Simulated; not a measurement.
# F6MoAgCs2, a composed functional: a self-consistent calculation at fixed positions

Program: an electronic-structure code (development build), plane waves with its own PAW datasets. The cell is a known structure type with other elements put in, at an estimated volume. It was generated, and needn't be a real material.

## Input

Lengths are in Å, energies in eV and positions fractional. Keys for the starting density, mixing and convergence are left out.

```yaml
crystal:
  lattice:
    - [0.0, 4.369739, 4.369739]
    - [4.369739, 0.0, 4.369739]
    - [4.369739, 4.369739, 0.0]
  atoms:
    - { symbol: F, position: [0.77, 0.23, 0.23] }
    - { symbol: F, position: [0.23, 0.77, 0.23] }
    - { symbol: F, position: [0.23, 0.77, 0.77] }
    - { symbol: F, position: [0.77, 0.23, 0.77] }
    - { symbol: F, position: [0.23, 0.23, 0.77] }
    - { symbol: F, position: [0.77, 0.77, 0.23] }
    - { symbol: Mo, position: [0.5, 0.5, 0.5] }
    - { symbol: Ag, position: [0.0, 0.0, 0.0] }
    - { symbol: Cs, position: [0.25, 0.25, 0.25] }
    - { symbol: Cs, position: [0.75, 0.75, 0.75] }
kpoints:
  mp_grid: { grid: [4, 4, 4], shift: [0.0, 0.0, 0.0] }
magnetization:
  spin_polarized: false
scf:
  occupations: { method: fermi_dirac }
  lower_state_search: "off"
hamiltonian:
  pseudopotentials: { kind: paw }
  xc: { exchange: b88, correlation: vwn5 }
basis:
  ecutwfc: 420
```

## Result

- Free energy: -29111.7053 eV per cell, -2911.1705 eV per atom (its zero depends on the PAW datasets)
- Energy extrapolated to zero smearing: -29111.4724 eV per cell
- Valence electrons: 93
- k-points at the start of the run: 8
- Spin: not polarised

Electrons near each atom are the smooth valence density's integral over a sphere (radii in Å: F 0.96, Mo 1.40, Ag 1.40, Cs 1.40). The spheres may overlap, only waves up to 11 Å⁻¹ are summed, and the values aren't ionic charges.

| Atom | Electrons |
|---|---|
| F 1 | 6.74 |
| F 2 | 6.74 |
| F 3 | 6.74 |
| F 4 | 6.74 |
| F 5 | 6.74 |
| F 6 | 6.74 |
| Mo 7 | 12.08 |
| Ag 8 | 18.75 |
| Cs 9 | 6.74 |
| Cs 10 | 6.74 |

Long-wave Fourier components of the smooth valence density, as its integral over the cell times exp(-iG·r), in electrons:

| h k l | d, Å | Re | Im |
|---|---|---|---|
| 0 0 1 | 5.046 | 10.1 | 0.00 |
| 0 1 0 | 5.046 | 10.1 | 0.00 |
| 1 0 0 | 5.046 | 10.1 | 0.00 |
| 1 1 1 | 5.046 | 10.1 | 0.00 |
| 0 1 1 | 4.370 | 28.2 | 0.00 |
| 1 0 1 | 4.370 | 28.2 | 0.00 |
| 1 1 0 | 4.370 | 28.2 | 0.00 |
| 1 2 1 | 3.090 | 16.7 | 0.00 |
| 2 1 1 | 3.090 | 16.7 | 0.00 |
| 0 1 -1 | 3.090 | 16.7 | 0.00 |
| 1 0 -1 | 3.090 | 16.7 | 0.00 |
| 1 1 2 | 3.090 | 16.7 | 0.00 |
| 1 -1 0 | 3.090 | 16.7 | 0.00 |
| 0 1 2 | 2.635 | 3.53 | 0.00 |

This state isn't known to be the ground state.
